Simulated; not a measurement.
# Zn2Ag2, a composed functional: a self-consistent calculation at fixed positions

Program: an electronic-structure code (development build), plane waves with its own PAW datasets. The cell is a known structure type with other elements put in, then strained and with its atoms displaced. It was generated, and needn't be a real material.

## Input

Lengths are in Å, energies in eV and positions fractional. Keys for the starting density, mixing and convergence are left out.

```yaml
crystal:
  lattice:
    - [0.005043, 3.108354, 3.098162]
    - [3.100796, -0.005552, 3.108756]
    - [3.099646, 3.117798, -0.004401]
  atoms:
    - { symbol: Zn, position: [0.267697, 0.25516, 0.247759] }
    - { symbol: Zn, position: [0.749895, 0.771368, 0.722439] }
    - { symbol: Ag, position: [0.995596, 0.00109, 0.995829] }
    - { symbol: Ag, position: [0.494004, 0.499634, 0.495601] }
kpoints:
  mp_grid: { grid: [5, 5, 5], shift: [0.0, 0.0, 0.0] }
magnetization:
  spin_polarized: false
scf:
  occupations: { method: cold, width: 0.2077 }
  lower_state_search: "off"
hamiltonian:
  pseudopotentials: { kind: paw }
  xc:
    exchange: { pbe: { weight: 1.0, kappa: 1.179, mu: 0.2114 } }
    correlation: pbesol
basis:
  ecutwfc: 420
```

## Result

- Free energy: -21844.1358 eV per cell, -5461.0339 eV per atom (its zero depends on the PAW datasets)
- Energy extrapolated to zero smearing: -21844.1309 eV per cell
- Valence electrons: 62
- k-points at the start of the run: 63
- Spin: not polarised

Electrons near each atom are the smooth valence density's integral over a sphere (radii in Å: Zn 1.40, Ag 1.40). The spheres may overlap, only waves up to 11 Å⁻¹ are summed, and the values aren't ionic charges.

| Atom | Electrons |
|---|---|
| Zn 1 | 11.42 |
| Zn 2 | 11.42 |
| Ag 3 | 18.18 |
| Ag 4 | 18.18 |

Long-wave Fourier components of the smooth valence density, as its integral over the cell times exp(-iG·r), in electrons:

| h k l | d, Å | Re | Im |
|---|---|---|---|
| 0 1 0 | 3.594 | 0.94 | -0.21 |
| 0 0 1 | 3.592 | -1.47 | -0.16 |
| 1 1 1 | 3.585 | 1.58 | -0.36 |
| 1 0 0 | 3.577 | -1.03 | -0.08 |
| 1 0 1 | 3.116 | 8.85 | 0.89 |
| 1 1 0 | 3.106 | 8.85 | 3.18 |
| 0 1 1 | 3.098 | 8.67 | 0.46 |
| 0 1 -1 | 2.205 | 32.3 | -2.95 |
| 1 1 2 | 2.198 | 32.2 | 2.24 |
| 1 -1 0 | 2.195 | 32.4 | 1.04 |
| 1 2 1 | 2.195 | 32.3 | -0.72 |
| 2 1 1 | 2.194 | 32.1 | 0.33 |
| 1 0 -1 | 2.191 | 32.2 | -1.92 |
| 1 0 2 | 1.880 | 2.58 | 0.24 |

This state isn't known to be the ground state.
